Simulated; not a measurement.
# Os2As4, PBEsol: a self-consistent calculation at fixed positions

Program: an electronic-structure code (development build), plane waves with its own PAW datasets. The cell is a known structure type with other elements put in, at an estimated volume. It was generated, and needn't be a real material.

## Input

Lengths are in Å, energies in eV and positions fractional. Keys for the starting density, mixing and convergence are left out.

```yaml
crystal:
  lattice:
    - [4.89021148, 0.0, 0.0]
    - [0.0, 5.95567361, 0.0]
    - [0.0, 0.0, 3.64232452]
  atoms:
    - { symbol: Os, position: [0.0, 0.0, 0.0] }
    - { symbol: Os, position: [0.5, 0.5, 0.5] }
    - { symbol: As, position: [0.2017, 0.3691, 0.0] }
    - { symbol: As, position: [0.7983, 0.6309, 0.0] }
    - { symbol: As, position: [0.7017, 0.1309, 0.5] }
    - { symbol: As, position: [0.2983, 0.8691, 0.5] }
kpoints:
  mp_grid: { grid: [4, 3, 5], shift: [0.5, 0.0, 0.0] }
magnetization:
  spin_polarized: false
scf:
  occupations: { method: fermi_dirac }
  lower_state_search: "off"
hamiltonian:
  pseudopotentials: { kind: paw }
  xc: pbesol
basis:
  ecutwfc: 420
```

## Result

- Free energy: -41753.7167 eV per cell, -6958.9528 eV per atom (its zero depends on the PAW datasets)
- Energy extrapolated to zero smearing: -41753.6226 eV per cell
- Valence electrons: 92
- k-points at the start of the run: 12
- Spin: not polarised

Electrons near each atom are the smooth valence density's integral over a sphere (radii in Å: Os 1.40, As 1.40). The spheres may overlap, only waves up to 11 Å⁻¹ are summed, and the values aren't ionic charges.

| Atom | Electrons |
|---|---|
| Os 1 | 15.20 |
| Os 2 | 15.20 |
| As 3 | 14.39 |
| As 4 | 14.39 |
| As 5 | 14.39 |
| As 6 | 14.39 |

Long-wave Fourier components of the smooth valence density, as its integral over the cell times exp(-iG·r), in electrons:

| h k l | d, Å | Re | Im |
|---|---|---|---|
| 1 1 0 | 3.779 | 12.8 | 0.00 |
| 1 -1 0 | 3.779 | 12.8 | 0.00 |
| 0 1 1 | 3.107 | -8.95 | 0.00 |
| 0 1 -1 | 3.107 | -8.95 | 0.00 |
| 0 2 0 | 2.978 | 15.0 | 0.00 |
| 1 0 1 | 2.921 | 29.5 | 0.00 |
| 1 0 -1 | 2.921 | 29.5 | 0.00 |
| 1 1 1 | 2.623 | -25.4 | 0.00 |
| 1 1 -1 | 2.623 | -25.4 | 0.00 |
| 1 -1 1 | 2.623 | 25.4 | 0.00 |
| 1 -1 -1 | 2.623 | 25.4 | 0.00 |
| 1 2 0 | 2.543 | 33.7 | 0.00 |
| 1 -2 0 | 2.543 | -33.7 | 0.00 |
| 2 0 0 | 2.445 | -14.2 | 0.00 |

This state isn't known to be the ground state.
